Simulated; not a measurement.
# Sr2Pd4, r2SCAN: a self-consistent calculation at fixed positions

Program: an electronic-structure code (development build), plane waves with its own PAW datasets. The cell is a known structure type with other elements put in, at an estimated volume. It was generated, and needn't be a real material.

## Input

Lengths are in Å, energies in eV and positions fractional. Keys for the starting density, mixing and convergence are left out.

```yaml
crystal:
  lattice:
    - [-2.2714441, 3.61932975, 3.97937693]
    - [4.54288921, 0.0, 0.0]
    - [2.2714441, 3.61932975, -3.97937693]
  atoms:
    - { symbol: Sr, position: [0.8, 0.55, 0.7] }
    - { symbol: Sr, position: [0.2, 0.45, 0.3] }
    - { symbol: Pd, position: [0.22, 0.16, 0.9] }
    - { symbol: Pd, position: [0.6, 0.16, 0.28] }
    - { symbol: Pd, position: [0.78, 0.84, 0.1] }
    - { symbol: Pd, position: [0.4, 0.84, 0.72] }
kpoints:
  mp_grid: { grid: [4, 5, 4], shift: [0.0, 0.0, 0.0] }
magnetization:
  spin_polarized: false
scf:
  occupations: { method: fermi_dirac }
  lower_state_search: "off"
hamiltonian:
  pseudopotentials: { kind: paw }
  xc: r2scan
basis:
  ecutwfc: 500
```

## Result

- Free energy: -35056.1235 eV per cell, -5842.6872 eV per atom (its zero depends on the PAW datasets)
- Energy extrapolated to zero smearing: -35056.0657 eV per cell
- Valence electrons: 92
- k-points at the start of the run: 27
- Spin: not polarised

Electrons near each atom are the smooth valence density's integral over a sphere (radii in Å: Sr 1.40, Pd 1.40). The spheres may overlap, only waves up to 11 Å⁻¹ are summed, and the values aren't ionic charges.

| Atom | Electrons |
|---|---|
| Sr 1 | 8.07 |
| Sr 2 | 8.07 |
| Pd 3 | 17.33 |
| Pd 4 | 17.33 |
| Pd 5 | 17.33 |
| Pd 6 | 17.33 |

Long-wave Fourier components of the smooth valence density, as the integral over the cell of the density times exp(-iG·r), in electrons:

| h k l | d, Å | Re | Im |
|---|---|---|---|
| 0 0 1 | 5.355 | 14.8 | 0.00 |
| 1 0 0 | 5.355 | -14.8 | 0.00 |
| 1 0 -1 | 3.979 | -13.9 | 0.00 |
| 0 1 0 | 3.945 | 18.4 | 0.00 |
| 1 -1 -1 | 3.945 | 18.4 | 0.00 |
| 1 0 1 | 3.619 | 27.6 | 0.00 |
| 1 -1 -2 | 2.766 | 19.4 | 0.00 |
| 0 1 -1 | 2.766 | 19.4 | 0.00 |
| 1 1 0 | 2.766 | -19.4 | 0.00 |
| 2 -1 -1 | 2.766 | -19.4 | 0.00 |
| 0 0 2 | 2.678 | -19.7 | 0.00 |
| 2 0 0 | 2.678 | -19.7 | 0.00 |
| 0 1 2 | 2.667 | 24.0 | 0.00 |
| 1 1 1 | 2.667 | 24.0 | 0.00 |

This state isn't known to be the ground state.
